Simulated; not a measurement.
# AuEu, PBE: a self-consistent calculation at fixed positions

Program: an electronic-structure code (development build), plane waves with its own PAW datasets. The cell is a known structure type with other elements put in, then strained and with its atoms displaced. It was generated, and needn't be a real material.

## Input

Lengths are in Å, energies in eV and positions fractional. Keys for the starting density, mixing and convergence are left out.

```yaml
crystal:
  lattice:
    - [3.311717, -0.005639, -0.004351]
    - [-0.005639, 3.318204, -0.012429]
    - [-0.006113, -0.017462, 4.599088]
  atoms:
    - { symbol: Au, position: [0.008892, 0.993787, 0.991007] }
    - { symbol: Eu, position: [0.508083, 0.519865, 0.489611] }
kpoints:
  mp_grid: { grid: [5, 5, 4], shift: [0.0, 0.0, 0.5] }
magnetization:
  spin_polarized: false
scf:
  occupations: { method: fermi_dirac }
  lower_state_search: "off"
hamiltonian:
  pseudopotentials: { kind: paw }
  xc: pbe
basis:
  ecutwfc: 420
```

## Result

- Free energy: -21910.4684 eV per cell, -10955.2342 eV per atom (its zero depends on the PAW datasets)
- Energy extrapolated to zero smearing: -21910.0569 eV per cell
- Valence electrons: 36
- k-points at the start of the run: 50
- Spin: not polarised

Electrons near each atom are the smooth valence density's integral over a sphere (radii in Å: Au 1.40, Eu 1.40). The spheres may overlap, only waves up to 11 Å⁻¹ are summed, and the values aren't ionic charges.

| Atom | Electrons |
|---|---|
| Au 1 | 17.77 |
| Eu 2 | 14.78 |

Long-wave Fourier components of the smooth valence density, as the integral over the cell of the density times exp(-iG·r), in electrons:

| h k l | d, Å | Re | Im |
|---|---|---|---|
| 0 0 1 | 4.599 | 2.49 | 0.03 |
| 0 1 0 | 3.318 | 2.39 | 1.81 |
| 1 0 0 | 3.312 | 2.31 | -0.18 |
| 0 1 -1 | 2.701 | 19.1 | -1.82 |
| 1 0 -1 | 2.691 | 19.0 | -2.18 |
| 1 0 1 | 2.684 | 19.1 | 0.13 |
| 0 1 1 | 2.681 | 19.0 | 0.49 |
| 1 -1 0 | 2.348 | 16.4 | -0.30 |
| 1 1 0 | 2.340 | 16.2 | -1.45 |
| 0 0 2 | 2.300 | 15.8 | 1.92 |
| 1 -1 1 | 2.094 | 1.17 | -1.18 |
| 1 1 -1 | 2.092 | 1.28 | 0.98 |
| 1 -1 -1 | 2.088 | 1.02 | -1.19 |
| 1 1 1 | 2.079 | 1.13 | 1.00 |

This state isn't known to be the ground state. Spin polarisation was switched off, and a magnetic state may lie much lower.
